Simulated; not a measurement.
# Fe2Se2, PBE: a self-consistent calculation at fixed positions

Program: an electronic-structure code (development build), plane waves with its own PAW datasets. The cell is a known structure type with other elements put in, at an estimated volume. It was generated, and needn't be a real material.

## Input

Lengths are in Å, energies in eV and positions fractional. Keys for the starting density, mixing and convergence are left out.

```yaml
crystal:
  lattice:
    - [2.90735851, 2.90735851, 0.0]
    - [-2.90735851, 2.90735851, 0.0]
    - [0.0, 0.0, 5.81471702]
  atoms:
    - { symbol: Fe, position: [0.0, 0.0, 0.0], spin: 4.0 }
    - { symbol: Fe, position: [0.5, 0.5, 0.5], spin: -4.0 }
    - { symbol: Se, position: [0.5, 0.0, 0.25] }
    - { symbol: Se, position: [0.0, 0.5, 0.75] }
kpoints:
  mp_grid: { grid: [5, 5, 3], shift: [0.0, 0.0, 0.5] }
magnetization:
  spin_polarized: true
scf:
  occupations: { method: fermi_dirac, width: 0.0127 }
hamiltonian:
  pseudopotentials: { kind: paw }
  xc: pbe
basis:
  ecutwfc: 420
```

## Result

- Free energy: -19899.1156 eV per cell, -4974.7789 eV per atom (its zero depends on the PAW datasets)
- Energy extrapolated to zero smearing: -19899.1146 eV per cell
- Valence electrons: 64
- k-points at the start of the run: 12
- Spin: collinear
- Total spin moment of the cell: about 0.0 μB

Electrons near each atom are the smooth valence density's integral over a sphere (radii in Å: Fe 1.40, Se 1.40). The spheres may overlap, only waves up to 11 Å⁻¹ are summed, and the values aren't ionic charges. The spin moments are the program's own, from other spheres that don't overlap.

| Atom | Electrons | Spin moment, μB |
|---|---|---|
| Fe 1 | 15.17 | 3.09 |
| Fe 2 | 15.17 | -3.09 |
| Se 3 | 15.05 | 0.00 |
| Se 4 | 15.05 | 0.00 |

Long-wave Fourier components of the smooth valence density, as the integral over the cell of the density times exp(-iG·r), in electrons:

| h k l | d, Å | Re | Im |
|---|---|---|---|
| 0 1 1 | 3.357 | 24.0 | -23.3 |
| 0 1 -1 | 3.357 | 24.0 | 23.3 |
| 1 0 1 | 3.357 | 24.0 | 23.3 |
| 1 0 -1 | 3.357 | 24.0 | -23.3 |
| 0 0 2 | 2.907 | 0.91 | 0.00 |
| 1 1 0 | 2.907 | 1.09 | 0.00 |
| 1 -1 0 | 2.907 | 1.09 | 0.00 |
| 0 2 0 | 2.056 | 33.4 | 0.00 |
| 1 1 2 | 2.056 | 33.2 | 0.00 |
| 1 1 -2 | 2.056 | 33.2 | 0.00 |
| 1 -1 2 | 2.056 | 33.2 | 0.00 |
| 1 -1 -2 | 2.056 | 33.2 | 0.00 |
| 2 0 0 | 2.056 | 33.4 | 0.00 |
| 0 1 3 | 1.753 | 14.5 | 13.4 |

This state isn't known to be the ground state.
